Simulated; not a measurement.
# SnCoS4Cu2, a composed functional: a self-consistent calculation at fixed positions

Program: an electronic-structure code (development build), plane waves with its own PAW datasets. The cell is strained, with displaced atoms. It was generated, and needn't be a real material.

## Input

Lengths are in Å, energies in eV and positions fractional. Keys for the starting density, mixing and convergence are left out.

```yaml
crystal:
  lattice:
    - [-0.093741, 5.428156, -0.059032]
    - [5.18306, -0.093741, -0.021495]
    - [2.56615, 2.726227, -5.459123]
  atoms:
    - { symbol: Sn, position: [0.494907, 0.496752, 0.010529] }
    - { symbol: Co, position: [0.004608, 0.998445, 0.994082] }
    - { symbol: S, position: [0.371214, 0.376881, 0.740459] }
    - { symbol: S, position: [0.624023, 0.110931, 0.266865] }
    - { symbol: S, position: [0.893003, 0.892395, 0.735445] }
    - { symbol: S, position: [0.103919, 0.618244, 0.273526] }
    - { symbol: Cu, position: [0.751024, 0.23881, 0.500909] }
    - { symbol: Cu, position: [0.257539, 0.739829, 0.506421] }
kpoints:
  mp_grid: { grid: [2, 2, 2], shift: [0, 0, 0] }
magnetization:
  spin_polarized: false
scf:
  occupations: { method: gaussian, width: 0.0422 }
hamiltonian:
  pseudopotentials: { kind: paw }
  xc: { preset: r2scan0, exx: 0.094 }
basis:
  ecutwfc: 500
```

## Result

The hybrid ran on the mesh above. Its free energy and density were then corrected to a 4×4×4 mesh, by adding the change that an r2SCAN run showed between the two meshes.

- Free energy: -28054.3930 eV per cell, -3506.7991 eV per atom (its zero depends on the PAW datasets)
- Valence electrons: 93
- k-points at the start of the run: 8
- Spin: not polarised

Electrons near each atom are the smooth valence density's integral over a sphere (radii in Å: Sn 1.40, Co 1.39, S 1.32, Cu 1.40). The spheres may overlap, only waves up to 11 Å⁻¹ are summed, and the values aren't ionic charges.

| Atom | Electrons |
|---|---|
| Sn 1 | 12.40 |
| Co 2 | 16.61 |
| S 3 | 5.51 |
| S 4 | 5.51 |
| S 5 | 5.51 |
| S 6 | 5.51 |
| Cu 7 | 18.92 |
| Cu 8 | 18.91 |

Long-wave Fourier components of the smooth valence density, as its integral over the cell times exp(-iG·r), in electrons:

| h k l | d, Å | Re | Im |
|---|---|---|---|
| 0 0 1 | 5.418 | -9.89 | 0.67 |
| 1 0 1 | 4.894 | 5.88 | 0.49 |
| 1 0 0 | 4.809 | 4.18 | -0.79 |
| 0 1 1 | 4.690 | 3.85 | 1.04 |
| 0 1 0 | 4.658 | 4.62 | -0.27 |
| 1 -1 0 | 3.815 | -8.35 | 2.71 |
| 1 1 1 | 3.682 | -8.44 | -0.21 |
| 1 -1 1 | 3.132 | 50.8 | 7.28 |
| 1 -1 -1 | 3.106 | 51.0 | -13.5 |
| 1 1 2 | 3.075 | 50.0 | -11.0 |
| 1 0 2 | 3.037 | 2.65 | 1.59 |
| 1 1 0 | 3.016 | 49.8 | 11.8 |
| 1 0 -1 | 2.976 | 4.04 | -1.67 |
| 0 1 2 | 2.975 | 5.32 | 1.82 |

This state isn't known to be the ground state.
